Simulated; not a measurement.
# Fe2B2Gd, r2SCAN: a self-consistent calculation at fixed positions

Program: an electronic-structure code (development build), plane waves with its own PAW datasets. The cell is strained, with displaced atoms. It was generated, and needn't be a real material.

## Input

Lengths are in Å, energies in eV and positions fractional. Keys for the starting density, mixing and convergence are left out.

```yaml
crystal:
  lattice:
    - [0.028262, 3.557905, -0.025287]
    - [3.630816, 0.028262, -0.047929]
    - [1.893572, 1.826867, -4.710128]
  atoms:
    - { symbol: Fe, position: [0.704932, 0.248954, 0.553035] }
    - { symbol: Fe, position: [0.243627, 0.71653, 0.506821] }
    - { symbol: B, position: [0.323829, 0.299701, 0.311941] }
    - { symbol: B, position: [0.613948, 0.651055, 0.747575] }
    - { symbol: Gd, position: [0.923914, 0.966042, 0.033139] }
kpoints:
  mp_grid: { grid: [5, 5, 4], shift: [0.0, 0.0, 0.0] }
magnetization:
  spin_polarized: true
scf:
  occupations: { method: tetrahedron }
hamiltonian:
  pseudopotentials: { kind: paw }
  xc: r2scan
basis:
  ecutwfc: 500
```

## Result

- Free energy: -18631.9069 eV per cell, -3726.3814 eV per atom (its zero depends on the PAW datasets)
- Valence electrons: 56
- k-points at the start of the run: 51
- Spin: collinear
- Total spin moment of the cell: about -4.6 μB

Electrons near each atom are the smooth valence density's integral over a sphere (radii in Å: Fe 1.40, B 1.15, Gd 1.40). The spheres may overlap, only waves up to 11 Å⁻¹ are summed, and the values aren't ionic charges. The spin moments are the program's own, from other spheres that don't overlap.

| Atom | Electrons | Spin moment, μB |
|---|---|---|
| Fe 1 | 16.47 | 1.49 |
| Fe 2 | 16.50 | 1.42 |
| B 3 | 2.98 | -0.10 |
| B 4 | 2.97 | -0.10 |
| Gd 5 | 15.87 | -7.06 |

Long-wave Fourier components of the smooth valence density, as its integral over the cell times exp(-iG·r), in electrons:

| h k l | d, Å | Re | Im |
|---|---|---|---|
| 0 0 1 | 4.672 | -14.1 | 2.39 |
| 0 1 1 | 3.414 | 15.0 | -0.34 |
| 0 1 0 | 3.353 | 7.26 | 1.93 |
| 1 0 1 | 3.340 | 8.23 | 3.05 |
| 1 0 0 | 3.309 | 5.14 | 4.35 |
| 1 1 1 | 2.560 | -10.6 | 2.81 |
| 1 -1 0 | 2.521 | -9.47 | 1.31 |
| 0 1 2 | 2.396 | 2.17 | 0.04 |
| 1 0 2 | 2.360 | 12.8 | -0.48 |
| 0 0 2 | 2.336 | 22.9 | -9.40 |
| 0 1 -1 | 2.333 | 8.02 | 3.57 |
| 1 0 -1 | 2.327 | 12.3 | 7.33 |
| 1 1 2 | 2.273 | 25.6 | 0.17 |
| 1 -1 -1 | 2.227 | 23.4 | 7.54 |

This state isn't known to be the ground state.
